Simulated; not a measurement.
# BC2SiO2N2H7, PBE: a self-consistent calculation at fixed positions

Program: an electronic-structure code (development build), plane waves with its own PAW datasets. The system is an isolated atom, molecule or cluster in a periodic box.

## Input

Lengths are in Å, energies in eV and positions fractional. Keys for the starting density, mixing and convergence are left out.

```yaml
crystal:
  lattice:
    - [14.068626, 0.0, 0.0]
    - [0.0, 15.326823, 0.0]
    - [0.0, 0.0, 13.828978]
  atoms:
    - { symbol: B, position: [0.445322479, 0.51230557, 0.545364376] }
    - { symbol: C, position: [0.532768899, 0.468959437, 0.562196359] }
    - { symbol: Si, position: [0.535354522, 0.353440065, 0.607350706] }
    - { symbol: O, position: [0.62122838, 0.51568875, 0.556541304] }
    - { symbol: "N", position: [0.645220796, 0.507683769, 0.458106834] }
    - { symbol: C, position: [0.654095628, 0.570393365, 0.400924043] }
    - { symbol: "N", position: [0.635924623, 0.66025394, 0.442906514] }
    - { symbol: O, position: [0.353445084, 0.554390816, 0.524989035] }
    - { symbol: H, position: [0.446502872, 0.334260136, 0.661366789] }
    - { symbol: H, position: [0.537114677, 0.299486132, 0.526154509] }
    - { symbol: H, position: [0.60955492, 0.339664126, 0.668075921] }
    - { symbol: H, position: [0.672814716, 0.559819048, 0.331924079] }
    - { symbol: H, position: [0.667213294, 0.665716526, 0.506983904] }
    - { symbol: H, position: [0.673729965, 0.700513868, 0.396144456] }
    - { symbol: H, position: [0.326270035, 0.517627207, 0.479786905] }
kpoints:
  mp_grid: { grid: [1, 1, 1], shift: [0.0, 0.0, 0.0] }
magnetization:
  spin_polarized: false
scf:
  occupations: { method: gaussian, width: 0.1227 }
  lower_state_search: "off"
hamiltonian:
  pseudopotentials: { kind: paw }
  xc: pbe
basis:
  ecutwfc: 420
```

## Result

- Free energy: -3301.7734 eV per cell, -220.1182 eV per atom (its zero depends on the PAW datasets)
- Energy extrapolated to zero smearing: -3301.7734 eV per cell
- Valence electrons: 44
- k-points at the start of the run: 1
- Spin: not polarised

Electrons near each atom are the smooth valence density's integral over a sphere (radii in Å: B 1.15, C 1.06, Si 1.40, O 0.95, N 1.02, H 0.66). The spheres may overlap, only waves up to 11 Å⁻¹ are summed, and the values aren't ionic charges.

| Atom | Electrons |
|---|---|
| B 1 | 3.51 |
| C 2 | 4.45 |
| Si 3 | 4.36 |
| O 4 | 5.88 |
| N 5 | 5.51 |
| C 6 | 4.96 |
| N 7 | 5.38 |
| O 8 | 5.90 |
| H 9 | 0.73 |
| H 10 | 0.78 |
| H 11 | 0.80 |
| H 12 | 0.98 |
| H 13 | 1.00 |
| H 14 | 0.93 |
| H 15 | 1.16 |

Long-wave Fourier components of the smooth valence density, as its integral over the cell times exp(-iG·r), in electrons:

| h k l | d, Å | Re | Im |
|---|---|---|---|
| 0 1 0 | 15.327 | -35.6 | 4.62 |
| 1 0 0 | 14.069 | -31.1 | 13.1 |
| 0 0 1 | 13.829 | -38.4 | 2.82 |
| 1 1 0 | 10.364 | 21.3 | -10.3 |
| 1 -1 0 | 10.364 | 28.6 | -8.75 |
| 0 1 1 | 10.267 | 37.7 | -7.43 |
| 0 1 -1 | 10.267 | 25.2 | -2.92 |
| 1 0 1 | 9.862 | 30.6 | -14.9 |
| 1 0 -1 | 9.862 | 23.2 | -6.66 |
| 1 1 1 | 8.294 | -26.3 | 15.8 |
| 1 1 -1 | 8.294 | -11.3 | 2.96 |
| 1 -1 1 | 8.294 | -23.2 | 5.96 |
| 1 -1 -1 | 8.294 | -27.0 | 6.24 |
| 0 2 0 | 7.663 | 18.8 | -7.96 |

This state isn't known to be the ground state.
